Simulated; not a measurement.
# Ga3Nb, PBEsol: a self-consistent calculation at fixed positions

Program: an electronic-structure code (development build), plane waves with its own PAW datasets. The cell is strained, with displaced atoms. It was generated, and needn't be a real material.

## Input

Lengths are in Å, energies in eV and positions fractional. Keys for the starting density, mixing and convergence are left out.

```yaml
crystal:
  lattice:
    - [0.006072, 3.77797, 0.107369]
    - [3.75238, 0.006072, -0.088155]
    - [1.980384, 1.768816, -4.234361]
  atoms:
    - { symbol: Ga, position: [0.441366, 0.569562, 0.990083] }
    - { symbol: Ga, position: [0.734215, 0.328047, 0.560324] }
    - { symbol: Ga, position: [0.297036, 0.806771, 0.460188] }
    - { symbol: Nb, position: [0.983002, 0.981775, 0.008116] }
kpoints:
  mp_grid: { grid: [5, 5, 4], shift: [0.0, 0.0, 0.5] }
magnetization:
  spin_polarized: false
scf:
  occupations: { method: cold, width: 0.1132 }
  lower_state_search: "off"
hamiltonian:
  pseudopotentials: { kind: paw }
  xc: pbesol
basis:
  ecutwfc: 420
```

## Result

- Free energy: -15725.1679 eV per cell, -3931.2920 eV per atom (its zero depends on the PAW datasets)
- Energy extrapolated to zero smearing: -15725.1677 eV per cell
- Valence electrons: 52
- k-points at the start of the run: 50
- Spin: not polarised

Electrons near each atom are the smooth valence density's integral over a sphere (radii in Å: Ga 1.40, Nb 1.40). The spheres may overlap, only waves up to 11 Å⁻¹ are summed, and the values aren't ionic charges.

| Atom | Electrons |
|---|---|
| Ga 1 | 12.58 |
| Ga 2 | 12.45 |
| Ga 3 | 12.39 |
| Nb 4 | 11.67 |

Long-wave Fourier components of the smooth valence density, as its integral over the cell times exp(-iG·r), in electrons:

| h k l | d, Å | Re | Im |
|---|---|---|---|
| 0 0 1 | 4.235 | -0.37 | 1.48 |
| 1 0 0 | 3.523 | -5.00 | -2.32 |
| 0 1 1 | 3.490 | 5.30 | 0.72 |
| 1 0 1 | 3.375 | -3.29 | -3.23 |
| 0 1 0 | 3.370 | -2.27 | 5.55 |
| 1 1 1 | 2.667 | 0.44 | 10.2 |
| 1 -1 0 | 2.652 | -3.78 | 0.81 |
| 1 -1 -1 | 2.327 | 22.5 | 10.4 |
| 1 0 -1 | 2.326 | 4.92 | -1.87 |
| 0 1 2 | 2.309 | -11.1 | 7.66 |
| 1 1 0 | 2.264 | 25.1 | -7.04 |
| 1 1 2 | 2.250 | 22.6 | -7.08 |
| 0 1 -1 | 2.206 | -5.72 | 5.57 |
| 1 0 2 | 2.201 | 3.79 | -4.96 |

This state isn't known to be the ground state.
